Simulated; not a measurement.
# SmSe, r2SCAN: a self-consistent calculation at fixed positions

Program: an electronic-structure code (development build), plane waves with its own PAW datasets. The cell is a known structure type with other elements put in, then strained and with its atoms displaced. It was generated, and needn't be a real material.

## Input

Lengths are in Å, energies in eV and positions fractional. Keys for the starting density, mixing and convergence are left out.

```yaml
crystal:
  lattice:
    - [0.098509, 3.439029, 3.302104]
    - [3.386585, 0.040518, 3.360096]
    - [3.342901, 3.453337, 0.084201]
  atoms:
    - { symbol: Sm, position: [0.985138, 0.00167, 0.005037] }
    - { symbol: Se, position: [0.234697, 0.244934, 0.254236] }
kpoints:
  mp_grid: { grid: [5, 5, 5], shift: [0.0, 0.0, 0.0] }
magnetization:
  spin_polarized: false
scf:
  occupations: { method: tetrahedron }
hamiltonian:
  pseudopotentials: { kind: paw }
  xc: r2scan
basis:
  ecutwfc: 500
```

## Result

- Free energy: -13734.9182 eV per cell, -6867.4591 eV per atom (its zero depends on the PAW datasets)
- Valence electrons: 32
- k-points at the start of the run: 63
- Spin: not polarised

Electrons near each atom are the smooth valence density's integral over a sphere (radii in Å: Sm 1.40, Se 1.40). The spheres may overlap, only waves up to 11 Å⁻¹ are summed, and the values aren't ionic charges.

| Atom | Electrons |
|---|---|
| Sm 1 | 13.72 |
| Se 2 | 15.19 |

Long-wave Fourier components of the smooth valence density, as the integral over the cell of the density times exp(-iG·r), in electrons:

| h k l | d, Å | Re | Im |
|---|---|---|---|
| 1 1 1 | 3.946 | 9.50 | 13.3 |
| 0 1 0 | 3.884 | 11.1 | -12.8 |
| 0 0 1 | 3.812 | 10.2 | -12.9 |
| 1 0 0 | 3.791 | 11.7 | -11.5 |
| 1 0 1 | 3.425 | -2.05 | -0.23 |
| 0 1 1 | 3.313 | -2.08 | -0.45 |
| 1 1 0 | 3.287 | -2.01 | -0.68 |
| 1 1 2 | 2.401 | 16.1 | 0.81 |
| 1 2 1 | 2.385 | 15.9 | 1.47 |
| 2 1 1 | 2.380 | 15.7 | 2.76 |
| 0 1 -1 | 2.363 | 15.8 | 0.67 |
| 1 -1 0 | 2.362 | 15.8 | 1.29 |
| 1 0 -1 | 2.285 | 15.1 | 1.88 |
| 2 1 2 | 2.073 | 6.87 | -7.26 |

This state isn't known to be the ground state. Spin polarisation was switched off, and a magnetic state may lie much lower.
